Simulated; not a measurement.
# O20La6Re4F, PBE: a self-consistent calculation at fixed positions

Program: an electronic-structure code (development build), plane waves with its own PAW datasets. The cell is a crystal's, with a point defect. It was generated, and needn't be a real material.

## Input

Lengths are in Å, energies in eV and positions fractional. Keys for the starting density, mixing and convergence are left out.

```yaml
crystal:
  lattice:
    - [7.882229, 7.881855, 0.099834]
    - [3.909547, -3.90922, 0.039256]
    - [2.964372, 0.003558, -6.340241]
  atoms:
    - { symbol: O, position: [0.338463, 0.670856, 0.529645] }
    - { symbol: O, position: [0.839926, 0.672375, 0.52483] }
    - { symbol: O, position: [0.164507, 0.32849, 0.473959] }
    - { symbol: O, position: [0.661139, 0.321438, 0.474181] }
    - { symbol: O, position: [0.451285, 0.904277, 0.718931] }
    - { symbol: O, position: [0.951637, 0.911499, 0.719541] }
    - { symbol: O, position: [0.048998, 0.096516, 0.279692] }
    - { symbol: O, position: [0.549425, 0.095338, 0.278858] }
    - { symbol: La, position: [0.126549, 0.744061, 0.499367] }
    - { symbol: La, position: [0.626309, 0.74568, 0.498672] }
    - { symbol: La, position: [0.370802, 0.255675, 0.506577] }
    - { symbol: La, position: [0.867399, 0.253424, 0.49957] }
    - { symbol: O, position: [0.196638, 0.877562, 0.786191] }
    - { symbol: O, position: [0.699305, 0.871554, 0.788296] }
    - { symbol: O, position: [0.066193, 0.597149, 0.213749] }
    - { symbol: O, position: [0.565603, 0.603479, 0.216479] }
    - { symbol: O, position: [0.300863, 0.133172, 0.20834] }
    - { symbol: O, position: [0.80099, 0.129937, 0.214037] }
    - { symbol: O, position: [0.4362, 0.41119, 0.786751] }
    - { symbol: O, position: [0.933039, 0.401523, 0.78744] }
    - { symbol: La, position: [0.001053, 0.990814, 0.002452] }
    - { symbol: La, position: [0.502638, 0.001589, 0.992679] }
    - { symbol: Re, position: [0.320988, 0.635119, 0.825205] }
    - { symbol: Re, position: [0.816854, 0.63007, 0.830688] }
    - { symbol: Re, position: [0.183544, 0.358727, 0.176293] }
    - { symbol: Re, position: [0.682011, 0.362791, 0.171474] }
    - { symbol: O, position: [0.322934, 0.63852, 0.09989] }
    - { symbol: O, position: [0.821544, 0.640909, 0.098251] }
    - { symbol: O, position: [0.178964, 0.349272, 0.903224] }
    - { symbol: O, position: [0.676611, 0.354227, 0.899174] }
    - { symbol: F, position: [0.745102, 0.071923, 0.878453] }
kpoints:
  mp_grid: { grid: [2, 4, 3], shift: [0.0, 0.5, 0.5] }
magnetization:
  spin_polarized: false
scf:
  occupations: { method: fermi_dirac }
  lower_state_search: "off"
hamiltonian:
  pseudopotentials: { kind: paw }
  xc: pbe
basis:
  ecutwfc: 420
```

## Result

- Free energy: -93152.6319 eV per cell, -3004.9236 eV per atom (its zero depends on the PAW datasets)
- Energy extrapolated to zero smearing: -93152.5223 eV per cell
- Valence electrons: 253
- k-points at the start of the run: 12
- Spin: not polarised

Electrons near each atom are the smooth valence density's integral over a sphere (radii in Å: O 0.95, La 1.40, Re 1.40, F 0.96). The spheres may overlap, only waves up to 11 Å⁻¹ are summed, and the values aren't ionic charges.

| Atom | Electrons |
|---|---|
| O 1 | 5.75 |
| O 2 | 5.72 |
| O 3 | 5.74 |
| O 4 | 5.74 |
| O 5 | 5.83 |
| O 6 | 5.78 |
| O 7 | 5.81 |
| O 8 | 5.81 |
| La 9 | 8.21 |
| La 10 | 8.22 |
| La 11 | 8.22 |
| La 12 | 8.25 |
| O 13 | 5.70 |
| O 14 | 5.79 |
| O 15 | 5.75 |
| O 16 | 5.74 |
| O 17 | 5.77 |
| O 18 | 5.74 |
| O 19 | 5.80 |
| O 20 | 5.76 |
| La 21 | 8.21 |
| La 22 | 8.22 |
| Re 23 | 14.90 |
| Re 24 | 14.91 |
| Re 25 | 14.95 |
| Re 26 | 14.88 |
| O 27 | 5.76 |
| O 28 | 5.78 |
| O 29 | 5.73 |
| O 30 | 5.76 |
| F 31 | 6.78 |

Long-wave Fourier components of the smooth valence density, as the integral over the cell of the density times exp(-iG·r), in electrons:

| h k l | d, Å | Re | Im |
|---|---|---|---|
| 1 0 0 | 10.616 | -0.89 | 7.19 |
| 1 0 1 | 6.392 | -4.49 | 4.12 |
| 0 0 1 | 6.373 | 13.5 | 4.90 |
| 2 0 0 | 5.308 | -31.9 | -0.51 |
| 0 1 0 | 5.264 | -19.6 | -3.67 |
| 1 -1 0 | 4.901 | -2.09 | 5.64 |
| 2 0 1 | 4.875 | -47.4 | -3.86 |
| 0 1 1 | 4.853 | -36.0 | 1.92 |
| 1 0 -1 | 4.850 | 4.06 | 6.01 |
| 1 1 1 | 4.680 | -1.77 | 6.05 |
| 1 1 0 | 4.550 | 3.13 | 5.46 |
| 1 -1 -1 | 4.188 | 2.08 | 5.08 |
| 2 -1 0 | 3.925 | 45.1 | -7.12 |
| 2 1 1 | 3.875 | 32.8 | -3.30 |

This state isn't known to be the ground state.
